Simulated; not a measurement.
# Tm2S2F2, LDA +U: a self-consistent calculation at fixed positions

Program: an electronic-structure code (development build), plane waves with its own PAW datasets. The cell is a known structure type with other elements put in, at an estimated volume. It was generated, and needn't be a real material.

## Input

Lengths are in Å, energies in eV and positions fractional. Keys for the starting density, mixing and convergence are left out.

```yaml
crystal:
  lattice:
    - [3.836781, 0.0, 0.0]
    - [0.0, 3.836781, 0.0]
    - [0.0, 0.0, 6.64553]
  atoms:
    - { symbol: Tm, position: [0.25, 0.25, 0.23005], spin: 2.0 }
    - { symbol: Tm, position: [0.75, 0.75, 0.76995], spin: -2.0 }
    - { symbol: S, position: [0.25, 0.25, 0.6504], spin: 0.0 }
    - { symbol: S, position: [0.75, 0.75, 0.3496], spin: 0.0 }
    - { symbol: F, position: [0.75, 0.25, 0.0], spin: 0.0 }
    - { symbol: F, position: [0.25, 0.75, 0.0], spin: 0.0 }
kpoints:
  mp_grid: { grid: [5, 5, 3], shift: [0.0, 0.0, 0.5] }
magnetization:
  spin_polarized: true
scf:
  occupations: { method: fermi_dirac }
hamiltonian:
  pseudopotentials: { kind: paw }
  xc: lda
  hubbard:
    projectors: all-electron-ortho-atomic
    sites:
      - { species: Tm, l: f, u_eff: 5.12 }
      - { species: S, l: p, u_eff: 0.0 }
    v: [{ species: [Tm, S], l: [f, p], v: 0.29, r_cut: 3.352 }]
basis:
  ecutwfc: 420
```

## Result

- Free energy: -28700.4587 eV per cell, -4783.4098 eV per atom (its zero depends on the PAW datasets)
- Energy extrapolated to zero smearing: -28700.4223 eV per cell
- Valence electrons: 72
- k-points at the start of the run: 38 (the crystal's symmetry wasn't imposed)
- Spin: collinear
- Total spin moment of the cell: about 0.0 μB

Electrons near each atom are the smooth valence density's integral over a sphere (radii in Å: Tm 1.40, S 1.32, F 0.96). The spheres may overlap, only waves up to 11 Å⁻¹ are summed, and the values aren't ionic charges. The spin moments are the program's own, from other spheres that don't overlap.

| Atom | Electrons | Spin moment, μB |
|---|---|---|
| Tm 1 | 20.64 | 1.82 |
| Tm 2 | 20.64 | -1.82 |
| S 3 | 5.37 | 0.00 |
| S 4 | 5.37 | 0.00 |
| F 5 | 6.68 | 0.00 |
| F 6 | 6.68 | 0.00 |

Long-wave Fourier components of the smooth valence density, as the integral over the cell of the density times exp(-iG·r), in electrons:

| h k l | d, Å | Re | Im |
|---|---|---|---|
| 0 0 1 | 6.646 | 12.4 | 0.00 |
| 0 0 2 | 3.323 | -22.5 | 0.00 |
| 0 1 1 | 3.323 | -27.6 | 0.00 |
| 0 1 -1 | 3.323 | 27.6 | 0.00 |
| 1 0 1 | 3.323 | -27.6 | 0.00 |
| 1 0 -1 | 3.323 | 27.6 | 0.00 |
| 1 1 0 | 2.713 | -23.4 | 0.00 |
| 1 -1 0 | 2.713 | 23.4 | 0.00 |
| 0 1 2 | 2.512 | -10.3 | 0.00 |
| 0 1 -2 | 2.512 | 10.3 | 0.00 |
| 1 0 2 | 2.512 | -10.3 | 0.00 |
| 1 0 -2 | 2.512 | 10.3 | 0.00 |
| 1 1 1 | 2.512 | 8.46 | -0.01 |
| 1 1 -1 | 2.512 | 8.46 | 0.01 |

This state isn't known to be the ground state. An open f shell has many self-consistent states, and a run often ends in a higher one.
